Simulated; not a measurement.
# OClH, r2SCAN: a self-consistent calculation at fixed positions

Program: an electronic-structure code (development build), plane waves with its own PAW datasets. The system is an isolated atom, molecule or cluster in a periodic box.

## Input

Lengths are in Å, energies in eV and positions fractional. Keys for the starting density, mixing and convergence are left out.

```yaml
crystal:
  lattice:
    - [9.515903, 0.0, 0.0]
    - [0.0, 9.855173, 0.0]
    - [0.0, 0.0, 8.869875]
  atoms:
    - { symbol: O, position: [0.501450673, 0.456419331, 0.4508552], spin: 0.5 }
    - { symbol: Cl, position: [0.431996401, 0.584652559, 0.5491448], spin: 0.5 }
    - { symbol: H, position: [0.568003599, 0.415347441, 0.517374183] }
kpoints:
  mp_grid: { grid: [1, 1, 1], shift: [0.0, 0.0, 0.0] }
magnetization:
  spin_polarized: true
scf:
  occupations: { method: cold, width: 0.0288 }
hamiltonian:
  pseudopotentials: { kind: paw }
  xc: r2scan
basis:
  ecutwfc: 500
total_charge: 1
```

## Result

- Free energy: -1657.6595 eV per cell, -552.5532 eV per atom (its zero depends on the PAW datasets)
- Energy extrapolated to zero smearing: -1657.6595 eV per cell
- Valence electrons: 13
- k-points at the start of the run: 1
- Spin: collinear
- Total spin moment of the cell: about 1.0 μB

Electrons near each atom are the smooth valence density's integral over a sphere (radii in Å: O 0.95, Cl 1.28, H 0.66). The spheres may overlap, only waves up to 11 Å⁻¹ are summed, and the values aren't ionic charges. The spin moments are the program's own, from other spheres that don't overlap.

| Atom | Electrons | Spin moment, μB |
|---|---|---|
| O 1 | 5.69 | 0.17 |
| Cl 2 | 6.12 | 0.24 |
| H 3 | 1.05 | 0.00 |

Long-wave Fourier components of the smooth valence density, as its integral over the cell times exp(-iG·r), in electrons:

| h k l | d, Å | Re | Im |
|---|---|---|---|
| 0 1 0 | 9.855 | -11.3 | 1.17 |
| 1 0 0 | 9.516 | -11.8 | -2.17 |
| 0 0 1 | 8.870 | -11.7 | 0.08 |
| 1 1 0 | 6.846 | 11.6 | 0.95 |
| 1 -1 0 | 6.846 | 9.05 | 2.56 |
| 0 1 1 | 6.593 | 8.95 | -0.83 |
| 0 1 -1 | 6.593 | 11.4 | -1.08 |
| 1 0 1 | 6.488 | 11.3 | 2.02 |
| 1 0 -1 | 6.488 | 9.98 | 1.80 |
| 1 1 1 | 5.419 | -9.83 | -0.88 |
| 1 1 -1 | 5.419 | -11.0 | -0.93 |
| 1 -1 1 | 5.419 | -9.83 | -2.74 |
| 1 -1 -1 | 5.419 | -6.50 | -1.60 |
| 0 2 0 | 4.928 | 7.31 | -1.17 |

This state isn't known to be the ground state.
